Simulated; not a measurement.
# DyEuOs3B5, r2SCAN +U: a self-consistent calculation at fixed positions

Program: an electronic-structure code (development build), plane waves with its own PAW datasets. The cell is a crystal's, with a point defect. It was generated, and needn't be a real material.

## Input

Lengths are in Å, energies in eV and positions fractional. Keys for the starting density, mixing and convergence are left out.

```yaml
crystal:
  lattice:
    - [-0.018589, 4.114933, -0.013359]
    - [0.67071, -2.077851, 5.403571]
    - [6.744051, -2.087741, 0.012076]
  atoms:
    - { symbol: Dy, position: [0.062336, 0.446266, 0.230068] }
    - { symbol: Eu, position: [0.399188, 0.55858, 0.769288] }
    - { symbol: Os, position: [0.862066, 0.863155, 0.403585] }
    - { symbol: Os, position: [0.603043, 0.133898, 0.590182] }
    - { symbol: B, position: [0.470896, 0.061217, 0.88001] }
    - { symbol: B, position: [0.53401, 0.939113, 0.119483] }
    - { symbol: Os, position: [0.003551, 0.996936, 0.006048] }
    - { symbol: B, position: [0.729477, 0.493994, 0.508021] }
    - { symbol: B, position: [0.359586, 0.976708, 0.308972] }
    - { symbol: B, position: [0.068575, 0.02493, 0.690677] }
kpoints:
  mp_grid: { grid: [5, 4, 3], shift: [0.5, 0.5, 0.0] }
magnetization:
  spin_polarized: false
scf:
  occupations: { method: fermi_dirac }
hamiltonian:
  pseudopotentials: { kind: paw }
  xc: r2scan
  hubbard:
    projectors: all-electron-ortho-atomic
    sites:
      - { species: Dy, l: f, u_eff: 6.39 }
      - { species: Eu, l: f, u_eff: 6.31 }
basis:
  ecutwfc: 500
```

## Result

- Free energy: -54364.3971 eV per cell, -5436.4397 eV per atom (its zero depends on the PAW datasets)
- Energy extrapolated to zero smearing: -54364.3507 eV per cell
- Valence electrons: 100
- k-points at the start of the run: 30
- Spin: not polarised

Electrons near each atom are the smooth valence density's integral over a sphere (radii in Å: Dy 1.40, Eu 1.40, Os 1.40, B 1.15). The spheres may overlap, only waves up to 11 Å⁻¹ are summed, and the values aren't ionic charges.

| Atom | Electrons |
|---|---|
| Dy 1 | 17.95 |
| Eu 2 | 14.56 |
| Os 3 | 15.22 |
| Os 4 | 15.27 |
| B 5 | 3.29 |
| B 6 | 3.38 |
| Os 7 | 15.13 |
| B 8 | 3.14 |
| B 9 | 3.16 |
| B 10 | 3.11 |

Eigenvalues of the Hubbard occupation matrices (for one spin):

- Dy 1 4f: 0.00 0.00 0.97 0.98 0.99 0.99 1.00
- Eu 2 4f: 0.00 0.01 0.01 0.01 1.00 1.00 1.00

Long-wave Fourier components of the smooth valence density, as its integral over the cell times exp(-iG·r), in electrons:

| h k l | d, Å | Re | Im |
|---|---|---|---|
| 0 0 1 | 6.684 | -6.22 | -4.04 |
| 0 1 0 | 5.396 | 8.79 | -0.39 |
| 0 1 1 | 4.475 | 1.39 | 2.77 |
| 0 1 -1 | 3.968 | -2.83 | -2.29 |
| 1 -1 -1 | 3.754 | 5.81 | -1.07 |
| 1 0 0 | 3.723 | 10.5 | 2.32 |
| 1 0 -1 | 3.653 | 8.49 | 13.5 |
| 1 -1 0 | 3.653 | 3.91 | 13.0 |
| 0 0 2 | 3.342 | -6.00 | -1.58 |
| 0 1 2 | 3.011 | 17.2 | 0.89 |
| 1 -1 -2 | 2.991 | 12.2 | -35.4 |
| 1 0 1 | 2.960 | 10.4 | -37.1 |
| 1 0 -2 | 2.857 | 3.54 | 11.7 |
| 1 -1 1 | 2.843 | 8.41 | 10.9 |

This state isn't known to be the ground state.
